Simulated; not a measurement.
# Si4NdNi4, r2SCAN: a self-consistent calculation at fixed positions

Program: an electronic-structure code (development build), plane waves with its own PAW datasets. The cell is a crystal's, with a point defect. It was generated, and needn't be a real material.

## Input

Lengths are in Å, energies in eV and positions fractional. Keys for the starting density, mixing and convergence are left out.

```yaml
crystal:
  lattice:
    - [-1.971593, 5.99949, 5.007485]
    - [4.150225, 0.040787, 0.035519]
    - [2.053166, 1.914097, -4.865386]
  atoms:
    - { symbol: Si, position: [0.162007, 0.359853, 0.427519] }
    - { symbol: Si, position: [0.690822, 0.387335, 0.969284] }
    - { symbol: Si, position: [0.287631, 0.686939, 0.05375] }
    - { symbol: Si, position: [0.774821, 0.618304, 0.564077] }
    - { symbol: Nd, position: [0.49862, 0.062414, 0.460367] }
    - { symbol: Ni, position: [0.096444, 0.701551, 0.64425] }
    - { symbol: Ni, position: [0.63206, 0.764087, 0.108196] }
    - { symbol: Ni, position: [0.372774, 0.249659, 0.915081] }
    - { symbol: Ni, position: [0.867011, 0.306667, 0.350579] }
kpoints:
  mp_grid: { grid: [3, 5, 4], shift: [0.5, 0.5, 0.0] }
magnetization:
  spin_polarized: false
scf:
  occupations: { method: fermi_dirac }
  lower_state_search: standard
hamiltonian:
  pseudopotentials: { kind: paw }
  xc: r2scan
basis:
  ecutwfc: 500
```

## Result

- Free energy: -33281.4663 eV per cell, -3697.9407 eV per atom (its zero depends on the PAW datasets)
- Energy extrapolated to zero smearing: -33281.2166 eV per cell
- Valence electrons: 102
- k-points at the start of the run: 31
- Spin: not polarised

Electrons near each atom are the smooth valence density's integral over a sphere (radii in Å: Si 1.40, Nd 1.40, Ni 1.38). The spheres may overlap, only waves up to 11 Å⁻¹ are summed, and the values aren't ionic charges.

| Atom | Electrons |
|---|---|
| Si 1 | 3.37 |
| Si 2 | 3.90 |
| Si 3 | 3.55 |
| Si 4 | 3.50 |
| Nd 5 | 11.56 |
| Ni 6 | 17.64 |
| Ni 7 | 17.88 |
| Ni 8 | 17.78 |
| Ni 9 | 17.97 |

Long-wave Fourier components of the smooth valence density, as its integral over the cell times exp(-iG·r), in electrons:

| h k l | d, Å | Re | Im |
|---|---|---|---|
| 1 0 0 | 7.428 | -9.68 | 3.54 |
| 0 0 1 | 4.962 | -2.51 | -5.28 |
| 1 0 -1 | 4.916 | -52.7 | -7.34 |
| 0 1 0 | 3.846 | -5.12 | -2.76 |
| 1 -1 -1 | 3.800 | 11.7 | 0.92 |
| 2 0 0 | 3.714 | 5.07 | -0.33 |
| 1 0 1 | 3.625 | 1.59 | 2.21 |
| 0 1 1 | 3.620 | -6.57 | -0.31 |
| 1 -1 0 | 3.583 | -12.5 | -6.53 |
| 2 0 -1 | 3.571 | -17.4 | -2.33 |
| 1 1 0 | 3.269 | -17.2 | 3.79 |
| 2 -1 -1 | 3.187 | -9.69 | 2.16 |
| 1 1 1 | 2.891 | -42.4 | 0.03 |
| 2 -1 0 | 2.835 | -42.9 | -3.24 |

This state isn't known to be the ground state.
